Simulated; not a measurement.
# Cs2InAuCl6, PBE: a self-consistent calculation at fixed positions

Program: an electronic-structure code (development build), plane waves with its own PAW datasets. The cell is a known structure type with other elements put in, then strained and with its atoms displaced. It was generated, and needn't be a real material.

## Input

Lengths are in Å, energies in eV and positions fractional. Keys for the starting density, mixing and convergence are left out.

```yaml
crystal:
  lattice:
    - [0.018814, 5.108232, 5.171839]
    - [5.084673, 0.044425, 5.146228]
    - [5.129925, 5.127872, -0.000827]
  atoms:
    - { symbol: Cs, position: [0.236743, 0.197438, 0.29341] }
    - { symbol: Cs, position: [0.782443, 0.720592, 0.811328] }
    - { symbol: In, position: [0.976098, 0.975822, 0.014396] }
    - { symbol: Au, position: [0.467183, 0.538256, 0.499277] }
    - { symbol: Cl, position: [0.75272, 0.226654, 0.17213] }
    - { symbol: Cl, position: [0.223348, 0.806793, 0.191135] }
    - { symbol: Cl, position: [0.202915, 0.78745, 0.769792] }
    - { symbol: Cl, position: [0.796155, 0.17718, 0.72688] }
    - { symbol: Cl, position: [0.23509, 0.195819, 0.775995] }
    - { symbol: Cl, position: [0.746532, 0.738991, 0.291689] }
kpoints:
  mp_grid: { grid: [3, 3, 3], shift: [0.0, 0.5, 0.0] }
magnetization:
  spin_polarized: false
scf:
  occupations: { method: fermi_dirac }
  lower_state_search: "off"
hamiltonian:
  pseudopotentials: { kind: paw }
  xc: pbe
basis:
  ecutwfc: 420
```

## Result

- Free energy: -36574.2860 eV per cell, -3657.4286 eV per atom (its zero depends on the PAW datasets)
- Energy extrapolated to zero smearing: -36574.2854 eV per cell
- Valence electrons: 92
- k-points at the start of the run: 14
- Spin: not polarised

Electrons near each atom are the smooth valence density's integral over a sphere (radii in Å: Cs 1.40, In 1.40, Au 1.40, Cl 1.28). The spheres may overlap, only waves up to 11 Å⁻¹ are summed, and the values aren't ionic charges.

| Atom | Electrons |
|---|---|
| Cs 1 | 6.71 |
| Cs 2 | 6.72 |
| In 3 | 12.24 |
| Au 4 | 17.62 |
| Cl 5 | 6.44 |
| Cl 6 | 6.38 |
| Cl 7 | 6.40 |
| Cl 8 | 6.30 |
| Cl 9 | 6.26 |
| Cl 10 | 6.30 |

Long-wave Fourier components of the smooth valence density, as its integral over the cell times exp(-iG·r), in electrons:

| h k l | d, Å | Re | Im |
|---|---|---|---|
| 0 0 1 | 5.935 | -0.82 | -0.07 |
| 1 1 1 | 5.933 | -3.76 | 4.20 |
| 1 0 0 | 5.904 | 1.32 | -1.78 |
| 0 1 0 | 5.865 | 4.07 | 6.14 |
| 1 1 0 | 5.159 | 25.9 | -1.67 |
| 0 1 1 | 5.098 | 25.4 | -0.42 |
| 1 0 1 | 5.096 | 26.1 | 8.05 |
| 1 0 -1 | 3.636 | 21.5 | 2.19 |
| 2 1 1 | 3.634 | 19.6 | 4.94 |
| 1 1 2 | 3.627 | 23.4 | -11.6 |
| 1 2 1 | 3.617 | 20.8 | -1.15 |
| 0 1 -1 | 3.617 | 21.2 | -0.59 |
| 1 -1 0 | 3.581 | 21.8 | 1.28 |
| 2 1 0 | 3.109 | -7.43 | 0.74 |

This state isn't known to be the ground state.
